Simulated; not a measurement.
# Re4, r2SCAN: a self-consistent calculation at fixed positions

Program: an electronic-structure code (development build), plane waves with its own PAW datasets. The cell is strained, with displaced atoms. It was generated, and needn't be a real material.

## Input

Lengths are in Å, energies in eV and positions fractional. Keys for the starting density, mixing and convergence are left out.

```yaml
crystal:
  lattice:
    - [4.058637, 2.307654, -0.008534]
    - [-1.357741, 2.316075, -0.012087]
    - [2.711029, -0.024887, 4.310843]
  atoms:
    - { symbol: Re, position: [0.037143, 0.614442, 0.249496] }
    - { symbol: Re, position: [0.54643, 0.149906, 0.230292] }
    - { symbol: Re, position: [0.432755, 0.883346, 0.757424] }
    - { symbol: Re, position: [0.958869, 0.417439, 0.757293] }
kpoints:
  mp_grid: { grid: [5, 7, 4], shift: [0.0, 0.0, 0.0] }
magnetization:
  spin_polarized: false
scf:
  occupations: { method: fermi_dirac }
  lower_state_search: "off"
hamiltonian:
  pseudopotentials: { kind: paw }
  xc: r2scan
basis:
  ecutwfc: 500
```

## Result

- Free energy: -43522.4871 eV per cell, -10880.6218 eV per atom (its zero depends on the PAW datasets)
- Energy extrapolated to zero smearing: -43522.4404 eV per cell
- Valence electrons: 60
- k-points at the start of the run: 71
- Spin: not polarised

Electrons near each atom are the smooth valence density's integral over a sphere (radii in Å: Re 1.40). The spheres may overlap, only waves up to 11 Å⁻¹ are summed, and the values aren't ionic charges.

| Atom | Electrons |
|---|---|
| Re 1 | 14.33 |
| Re 2 | 14.33 |
| Re 3 | 14.33 |
| Re 4 | 14.38 |

Long-wave Fourier components of the smooth valence density, as its integral over the cell times exp(-iG·r), in electrons:

| h k l | d, Å | Re | Im |
|---|---|---|---|
| 0 0 1 | 4.309 | 2.46 | 0.06 |
| 1 0 0 | 4.111 | 0.76 | -1.06 |
| 1 0 1 | 4.098 | 1.03 | 0.64 |
| 0 1 -1 | 2.570 | 2.66 | -0.93 |
| 0 1 0 | 2.556 | -1.99 | 0.17 |
| 1 0 -1 | 2.451 | -2.10 | -0.03 |
| 1 0 2 | 2.442 | -0.10 | 2.20 |
| 1 -1 1 | 2.341 | -10.8 | -1.74 |
| 2 0 1 | 2.334 | -12.2 | -1.20 |
| 1 1 0 | 2.314 | -11.8 | 0.84 |
| 0 0 2 | 2.155 | -20.5 | -0.34 |
| 1 -1 2 | 2.062 | 16.1 | 2.47 |
| 2 0 0 | 2.056 | 15.5 | 1.15 |
| 1 -1 0 | 2.052 | -17.1 | -2.42 |

This state isn't known to be the ground state.
